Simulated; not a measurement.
# Ti2Se2, PBE: a self-consistent calculation at fixed positions

Program: an electronic-structure code (development build), plane waves with its own PAW datasets. The cell is strained, with displaced atoms. It was generated, and needn't be a real material.

## Input

Lengths are in Å, energies in eV and positions fractional. Keys for the starting density, mixing and convergence are left out.

```yaml
crystal:
  lattice:
    - [1.819945, 3.138533, -0.004714]
    - [-1.816956, 3.136807, 0.022388]
    - [-0.047366, 0.017833, 6.237957]
  atoms:
    - { symbol: Ti, position: [0.004416, 0.929637, 0.987943], spin: 1, spin_axis: [0.40781, 0.78108, 0.47286] }
    - { symbol: Ti, position: [0.974233, 0.981189, 0.521636], spin: 1, spin_axis: [-0.89322, -0.42827, -0.13691] }
    - { symbol: Se, position: [0.362644, 0.331351, 0.211433] }
    - { symbol: Se, position: [0.719739, 0.632629, 0.7011] }
kpoints:
  mp_grid: { grid: [6, 6, 3], shift: [0.0, 0.0, 0.0] }
magnetization:
  noncollinear: true
  spin_orbit: false
scf:
  occupations: { method: fermi_dirac, width: 0.0764 }
hamiltonian:
  pseudopotentials: { kind: paw }
  xc: pbe
basis:
  ecutwfc: 420
```

## Result

- Free energy: -15940.3392 eV per cell, -3985.0848 eV per atom (its zero depends on the PAW datasets)
- Energy extrapolated to zero smearing: -15940.3030 eV per cell
- Valence electrons: 56
- k-points at the start of the run: 56
- Spin: spinor wavefunctions, with every site's spin moment under 0.01 μB

Electrons near each atom are the smooth valence density's integral over a sphere (radii in Å: Ti 1.40, Se 1.40). The spheres may overlap, only waves up to 11 Å⁻¹ are summed, and the values aren't ionic charges.

| Atom | Electrons |
|---|---|
| Ti 1 | 11.06 |
| Ti 2 | 11.29 |
| Se 3 | 15.31 |
| Se 4 | 15.54 |

Long-wave Fourier components of the smooth valence density, as its integral over the cell times exp(-iG·r), in electrons:

| h k l | d, Å | Re | Im |
|---|---|---|---|
| 0 0 1 | 6.237 | -0.84 | 1.97 |
| 1 0 0 | 3.148 | 5.72 | 3.55 |
| 0 1 0 | 3.145 | 1.38 | 2.69 |
| 1 1 0 | 3.138 | 3.65 | 6.76 |
| 0 0 2 | 3.119 | -4.35 | -12.7 |
| 0 1 1 | 2.826 | -16.3 | -2.61 |
| 1 0 -1 | 2.822 | 16.7 | -12.6 |
| 1 1 1 | 2.809 | 17.7 | 4.69 |
| 1 0 1 | 2.799 | -18.5 | -0.10 |
| 1 1 -1 | 2.797 | -16.1 | 6.81 |
| 0 1 -1 | 2.791 | 16.7 | -2.07 |
| 0 1 2 | 2.232 | 18.7 | 9.01 |
| 1 0 -2 | 2.227 | 14.8 | -3.28 |
| 1 1 2 | 2.218 | 16.7 | 5.81 |

This state isn't known to be the ground state.
